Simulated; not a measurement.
# Au2Sc2O4S4K2Cr2, r2SCAN: a self-consistent calculation at fixed positions

Program: an electronic-structure code (development build), plane waves with its own PAW datasets. The cell is a stack of two films. It was generated, and needn't be a real material.

## Input

Lengths are in Å, energies in eV and positions fractional. Keys for the starting density, mixing and convergence are left out.

```yaml
crystal:
  lattice:
    - [3.400033, -0.013065, -0.006583]
    - [1.688702, 2.93414, 0.001237]
    - [-0.052293, 0.041537, 26.930152]
  atoms:
    - { symbol: Au, position: [0.338941, 0.825312, 0.171324] }
    - { symbol: Au, position: [0.676179, 0.160044, 0.374816] }
    - { symbol: Sc, position: [0.992152, 0.499837, 0.068608] }
    - { symbol: Sc, position: [0.035005, 0.483227, 0.270923] }
    - { symbol: O, position: [0.378473, 0.790501, 0.097333] }
    - { symbol: O, position: [0.669003, 0.146022, 0.302661] }
    - { symbol: O, position: [0.33926, 0.798228, 0.236006] }
    - { symbol: O, position: [0.667009, 0.125477, 0.030539] }
    - { symbol: S, position: [0.671724, 0.041961, 0.558818] }
    - { symbol: S, position: [0.972634, 0.379936, 0.842955] }
    - { symbol: S, position: [0.302125, 0.722465, 0.658521] }
    - { symbol: S, position: [0.64178, 0.043766, 0.943649] }
    - { symbol: K, position: [0.323416, 0.701316, 0.46053] }
    - { symbol: K, position: [0.637504, 0.060904, 0.746938] }
    - { symbol: Cr, position: [0.009471, 0.361865, 0.606144] }
    - { symbol: Cr, position: [0.325642, 0.728561, 0.89548] }
kpoints:
  mp_grid: { grid: [6, 6, 1], shift: [0.5, 0.0, 0.5] }
magnetization:
  spin_polarized: false
scf:
  occupations: { method: fermi_dirac }
  lower_state_search: "off"
hamiltonian:
  pseudopotentials: { kind: paw }
  xc: r2scan
basis:
  ecutwfc: 500
```

## Result

- Free energy: -46366.0147 eV per cell, -2897.8759 eV per atom (its zero depends on the PAW datasets)
- Energy extrapolated to zero smearing: -46365.8249 eV per cell
- Valence electrons: 154
- k-points at the start of the run: 18
- Spin: not polarised

Electrons near each atom are the smooth valence density's integral over a sphere (radii in Å: Au 1.40, Sc 1.40, O 0.95, S 1.32, K 1.40, Cr 1.40). The spheres may overlap, only waves up to 11 Å⁻¹ are summed, and the values aren't ionic charges.

| Atom | Electrons |
|---|---|
| Au 1 | 18.52 |
| Au 2 | 17.98 |
| Sc 3 | 9.86 |
| Sc 4 | 9.86 |
| O 5 | 5.82 |
| O 6 | 5.82 |
| O 7 | 5.98 |
| O 8 | 5.62 |
| S 9 | 5.49 |
| S 10 | 5.41 |
| S 11 | 5.46 |
| S 12 | 5.32 |
| K 13 | 7.95 |
| K 14 | 7.89 |
| Cr 15 | 13.57 |
| Cr 16 | 13.53 |

Long-wave Fourier components of the smooth valence density, as its integral over the cell times exp(-iG·r), in electrons:

| h k l | d, Å | Re | Im |
|---|---|---|---|
| 0 0 1 | 26.930 | 4.82 | -23.6 |
| 0 0 2 | 13.465 | -6.80 | -3.82 |
| 0 0 3 | 8.977 | 3.39 | 10.6 |
| 0 0 4 | 6.732 | -26.9 | -2.18 |
| 0 0 5 | 5.386 | 2.86 | -3.65 |
| 0 0 6 | 4.488 | -20.7 | -10.2 |
| 0 0 7 | 3.847 | -5.62 | -23.8 |
| 0 0 8 | 3.366 | 8.76 | -7.13 |
| 0 0 9 | 2.992 | -23.4 | -6.65 |
| 1 0 0 | 2.953 | -10.7 | -6.74 |
| 0 1 0 | 2.941 | 6.00 | 6.06 |
| 1 0 -1 | 2.937 | -2.81 | -20.4 |
| 1 0 1 | 2.934 | -8.52 | -4.28 |
| 1 1 0 | 2.934 | 12.7 | -1.93 |

This state isn't known to be the ground state.
